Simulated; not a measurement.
# I2O6Li2, PBE: a self-consistent calculation at fixed positions

Program: an electronic-structure code (development build), plane waves with its own PAW datasets. The cell is strained, with displaced atoms. It was generated, and needn't be a real material.

## Input

Lengths are in Å, energies in eV and positions fractional. Keys for the starting density, mixing and convergence are left out.

```yaml
crystal:
  lattice:
    - [2.865119, 4.666116, 0.177915]
    - [-2.756705, 4.603523, 0.093213]
    - [0.07996, 0.147773, 5.27352]
  atoms:
    - { symbol: I, position: [0.35586, 0.337322, 0.241334] }
    - { symbol: I, position: [0.686943, 0.640415, 0.696505] }
    - { symbol: O, position: [0.304137, 0.722116, 0.049544] }
    - { symbol: O, position: [0.299028, 0.031483, 0.496633] }
    - { symbol: O, position: [0.055675, 0.283233, 0.040422] }
    - { symbol: O, position: [0.622161, 0.353905, 0.537389] }
    - { symbol: O, position: [0.687905, 0.993231, 0.016106] }
    - { symbol: O, position: [0.012035, 0.650106, 0.544655] }
    - { symbol: Li, position: [0.009945, 0.934332, 0.227329] }
    - { symbol: Li, position: [0.996186, 0.985353, 0.693765] }
kpoints:
  mp_grid: { grid: [4, 4, 4], shift: [0.5, 0.0, 0.0] }
magnetization:
  spin_polarized: false
scf:
  occupations: { method: fermi_dirac }
  lower_state_search: "off"
hamiltonian:
  pseudopotentials: { kind: paw }
  xc: pbe
basis:
  ecutwfc: 420
```

## Result

- Free energy: -18829.4241 eV per cell, -1882.9424 eV per atom (its zero depends on the PAW datasets)
- Energy extrapolated to zero smearing: -18829.4060 eV per cell
- Valence electrons: 76
- k-points at the start of the run: 32
- Spin: not polarised

Electrons near each atom are the smooth valence density's integral over a sphere (radii in Å: I 1.40, O 0.95, Li 1.40). The spheres may overlap, only waves up to 11 Å⁻¹ are summed, and the values aren't ionic charges.

| Atom | Electrons |
|---|---|
| I 1 | 14.83 |
| I 2 | 15.02 |
| O 3 | 5.53 |
| O 4 | 5.49 |
| O 5 | 5.44 |
| O 6 | 5.62 |
| O 7 | 5.48 |
| O 8 | 5.65 |
| Li 9 | 3.75 |
| Li 10 | 3.10 |

Long-wave Fourier components of the smooth valence density, as the integral over the cell of the density times exp(-iG·r), in electrons:

| h k l | d, Å | Re | Im |
|---|---|---|---|
| 0 0 1 | 5.265 | -4.10 | -1.85 |
| 1 0 0 | 4.850 | -7.55 | -2.18 |
| 0 1 0 | 4.758 | -8.46 | -0.60 |
| 1 1 0 | 4.628 | -6.10 | 1.79 |
| 1 0 1 | 3.669 | -19.2 | -0.90 |
| 1 1 1 | 3.578 | 19.2 | 1.82 |
| 0 1 1 | 3.538 | -11.2 | -4.54 |
| 0 1 -1 | 3.522 | 22.1 | 0.28 |
| 1 0 -1 | 3.473 | 22.3 | -6.29 |
| 1 1 -1 | 3.382 | -16.0 | 4.18 |
| 1 -1 0 | 2.809 | 13.3 | -6.13 |
| 2 1 0 | 2.730 | 4.94 | -2.87 |
| 1 2 0 | 2.680 | 9.47 | 1.75 |
| 0 0 2 | 2.633 | 3.00 | -17.0 |

This state isn't known to be the ground state.
